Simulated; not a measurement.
# YPd2Ge, r2SCANh: a self-consistent calculation at fixed positions

Program: an electronic-structure code (development build), plane waves with its own PAW datasets. The cell is a known structure type with other elements put in, at an estimated volume. It was generated, and needn't be a real material.

## Input

Lengths are in Å, energies in eV and positions fractional. Keys for the starting density, mixing and convergence are left out.

```yaml
crystal:
  lattice:
    - [0.0, 3.264104, 3.264104]
    - [3.264104, 0.0, 3.264104]
    - [3.264104, 3.264104, 0.0]
  atoms:
    - { symbol: "Y", position: [0.5, 0.5, 0.5] }
    - { symbol: Pd, position: [0.25, 0.25, 0.25] }
    - { symbol: Pd, position: [0.75, 0.75, 0.75] }
    - { symbol: Ge, position: [0.0, 0.0, 0.0] }
kpoints:
  mp_grid: { grid: [3, 3, 3], shift: [0, 0, 0] }
magnetization:
  spin_polarized: false
scf:
  occupations: { method: gaussian, width: 0.0399 }
hamiltonian:
  pseudopotentials: { kind: paw }
  xc: r2scanh
basis:
  ecutwfc: 500
```

## Result

The hybrid ran on the mesh above. Its free energy and density were then corrected to a 5×5×5 mesh, by adding the change that an r2SCAN run showed between the two meshes.

- Free energy: -22135.7332 eV per cell, -5533.9333 eV per atom (its zero depends on the PAW datasets)
- Valence electrons: 61
- k-points at the start of the run: 4
- Spin: not polarised

Electrons near each atom are the smooth valence density's integral over a sphere (radii in Å: Y 1.40, Pd 1.40, Ge 1.40). The spheres may overlap, only waves up to 11 Å⁻¹ are summed, and the values aren't ionic charges.

| Atom | Electrons |
|---|---|
| Y 1 | 9.04 |
| Pd 2 | 17.45 |
| Pd 3 | 17.45 |
| Ge 4 | 12.79 |

Long-wave Fourier components of the smooth valence density, as the integral over the cell of the density times exp(-iG·r), in electrons:

| h k l | d, Å | Re | Im |
|---|---|---|---|
| 0 0 1 | 3.769 | 4.28 | 0.00 |
| 0 1 0 | 3.769 | 4.28 | 0.00 |
| 1 0 0 | 3.769 | 4.28 | 0.00 |
| 1 1 1 | 3.769 | 4.28 | 0.00 |
| 0 1 1 | 3.264 | -9.08 | 0.00 |
| 1 0 1 | 3.264 | -9.08 | 0.00 |
| 1 1 0 | 3.264 | -9.08 | 0.00 |
| 0 1 -1 | 2.308 | 29.8 | 0.00 |
| 1 0 -1 | 2.308 | 29.8 | 0.00 |
| 1 1 2 | 2.308 | 29.8 | 0.00 |
| 1 2 1 | 2.308 | 29.8 | 0.00 |
| 1 -1 0 | 2.308 | 29.8 | 0.00 |
| 2 1 1 | 2.308 | 29.8 | 0.00 |
| 0 1 2 | 1.968 | 4.43 | 0.00 |

This state isn't known to be the ground state.
